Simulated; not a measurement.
# Ba2MnTePt6, PBE: a self-consistent calculation at fixed positions

Program: an electronic-structure code (development build), plane waves with its own PAW datasets. The cell is a known structure type with other elements put in, at an estimated volume. It was generated, and needn't be a real material.

## Input

Lengths are in Å, energies in eV and positions fractional. Keys for the starting density, mixing and convergence are left out.

```yaml
crystal:
  lattice:
    - [0.0, 4.392215, 4.392215]
    - [4.392215, 0.0, 4.392215]
    - [4.392215, 4.392215, 0.0]
  atoms:
    - { symbol: Ba, position: [0.25, 0.25, 0.25] }
    - { symbol: Ba, position: [0.75, 0.75, 0.75] }
    - { symbol: Mn, position: [0.0, 0.0, 0.0] }
    - { symbol: Te, position: [0.5, 0.5, 0.5] }
    - { symbol: Pt, position: [0.73545, 0.26455, 0.26455] }
    - { symbol: Pt, position: [0.26455, 0.73545, 0.26455] }
    - { symbol: Pt, position: [0.26455, 0.73545, 0.73545] }
    - { symbol: Pt, position: [0.73545, 0.26455, 0.73545] }
    - { symbol: Pt, position: [0.26455, 0.26455, 0.73545] }
    - { symbol: Pt, position: [0.73545, 0.73545, 0.26455] }
kpoints:
  mp_grid: { grid: [4, 4, 4], shift: [0.0, 0.0, 0.0] }
magnetization:
  spin_polarized: false
scf:
  occupations: { method: fermi_dirac }
  lower_state_search: "off"
hamiltonian:
  pseudopotentials: { kind: paw }
  xc: pbe
basis:
  ecutwfc: 420
```

## Result

- Free energy: -97895.8337 eV per cell, -9789.5834 eV per atom (its zero depends on the PAW datasets)
- Energy extrapolated to zero smearing: -97895.6687 eV per cell
- Valence electrons: 159
- k-points at the start of the run: 8
- Spin: not polarised

Electrons near each atom are the smooth valence density's integral over a sphere (radii in Å: Ba 1.40, Mn 1.40, Te 1.40, Pt 1.40). The spheres may overlap, only waves up to 11 Å⁻¹ are summed, and the values aren't ionic charges.

| Atom | Electrons |
|---|---|
| Ba 1 | 7.60 |
| Ba 2 | 7.60 |
| Mn 3 | 15.69 |
| Te 4 | 18.49 |
| Pt 5 | 17.75 |
| Pt 6 | 17.75 |
| Pt 7 | 17.75 |
| Pt 8 | 17.75 |
| Pt 9 | 17.75 |
| Pt 10 | 17.75 |

Long-wave Fourier components of the smooth valence density, as its integral over the cell times exp(-iG·r), in electrons:

| h k l | d, Å | Re | Im |
|---|---|---|---|
| 0 0 1 | 5.072 | -8.08 | 0.00 |
| 0 1 0 | 5.072 | -8.08 | 0.00 |
| 1 0 0 | 5.072 | -8.08 | 0.00 |
| 1 1 1 | 5.072 | -8.08 | 0.00 |
| 0 1 1 | 4.392 | 41.4 | 0.00 |
| 1 0 1 | 4.392 | 41.4 | 0.00 |
| 1 1 0 | 4.392 | 41.4 | 0.00 |
| 0 1 -1 | 3.106 | 5.81 | 0.00 |
| 1 0 -1 | 3.106 | 5.81 | 0.00 |
| 1 1 2 | 3.106 | 5.81 | 0.00 |
| 1 2 1 | 3.106 | 5.81 | 0.00 |
| 1 -1 0 | 3.106 | 5.81 | 0.00 |
| 2 1 1 | 3.106 | 5.81 | 0.00 |
| 0 1 2 | 2.649 | 2.97 | 0.00 |

This state isn't known to be the ground state.
